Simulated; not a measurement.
# CeYbSe2, r2SCAN: a self-consistent calculation at fixed positions

Program: an electronic-structure code (development build), plane waves with its own PAW datasets. The cell is a known structure type with other elements put in, at an estimated volume. It was generated, and needn't be a real material.

## Input

Lengths are in Å, energies in eV and positions fractional. Keys for the starting density, mixing and convergence are left out.

```yaml
crystal:
  lattice:
    - [2.125027, 3.680653, 0.0]
    - [-2.125027, 3.680653, 0.0]
    - [0.0, -2.453765, 7.253839]
  atoms:
    - { symbol: Ce, position: [0.0, 0.0, 0.0] }
    - { symbol: Yb, position: [0.5, 0.5, 0.5] }
    - { symbol: Se, position: [0.24238, 0.24238, 0.72714] }
    - { symbol: Se, position: [0.75762, 0.75762, 0.27286] }
kpoints:
  mp_grid: { grid: [5, 5, 3], shift: [0.5, 0.5, 0.0] }
magnetization:
  spin_polarized: false
scf:
  occupations: { method: fermi_dirac }
  lower_state_search: standard
hamiltonian:
  pseudopotentials: { kind: paw }
  xc: r2scan
basis:
  ecutwfc: 500
```

## Result

- Free energy: -31359.9848 eV per cell, -7839.9962 eV per atom (its zero depends on the PAW datasets)
- Energy extrapolated to zero smearing: -31359.8326 eV per cell
- Valence electrons: 68
- k-points at the start of the run: 24
- Spin: not polarised

Electrons near each atom are the smooth valence density's integral over a sphere (radii in Å: Ce 1.40, Yb 1.40, Se 1.40). The spheres may overlap, only waves up to 11 Å⁻¹ are summed, and the values aren't ionic charges.

| Atom | Electrons |
|---|---|
| Ce 1 | 9.27 |
| Yb 2 | 22.00 |
| Se 3 | 15.14 |
| Se 4 | 15.14 |

Long-wave Fourier components of the smooth valence density, as its integral over the cell times exp(-iG·r), in electrons:

| h k l | d, Å | Re | Im |
|---|---|---|---|
| 0 0 1 | 7.254 | -16.5 | 0.00 |
| 1 1 -1 | 3.629 | -11.0 | 0.00 |
| 0 1 0 | 3.629 | -11.0 | 0.00 |
| 1 0 0 | 3.629 | -11.0 | 0.00 |
| 0 0 2 | 3.627 | 0.70 | 0.00 |
| 0 1 -1 | 3.487 | -0.31 | 0.00 |
| 1 0 -1 | 3.487 | -0.31 | 0.00 |
| 1 1 0 | 3.487 | -0.31 | 0.00 |
| 1 1 -2 | 3.049 | 43.0 | 0.00 |
| 0 1 1 | 3.049 | 43.0 | 0.00 |
| 1 0 1 | 3.049 | 43.0 | 0.00 |
| 0 1 -2 | 2.810 | -6.80 | 0.00 |
| 1 0 -2 | 2.810 | -6.80 | 0.00 |
| 1 1 1 | 2.810 | -6.80 | 0.00 |

This state isn't known to be the ground state.
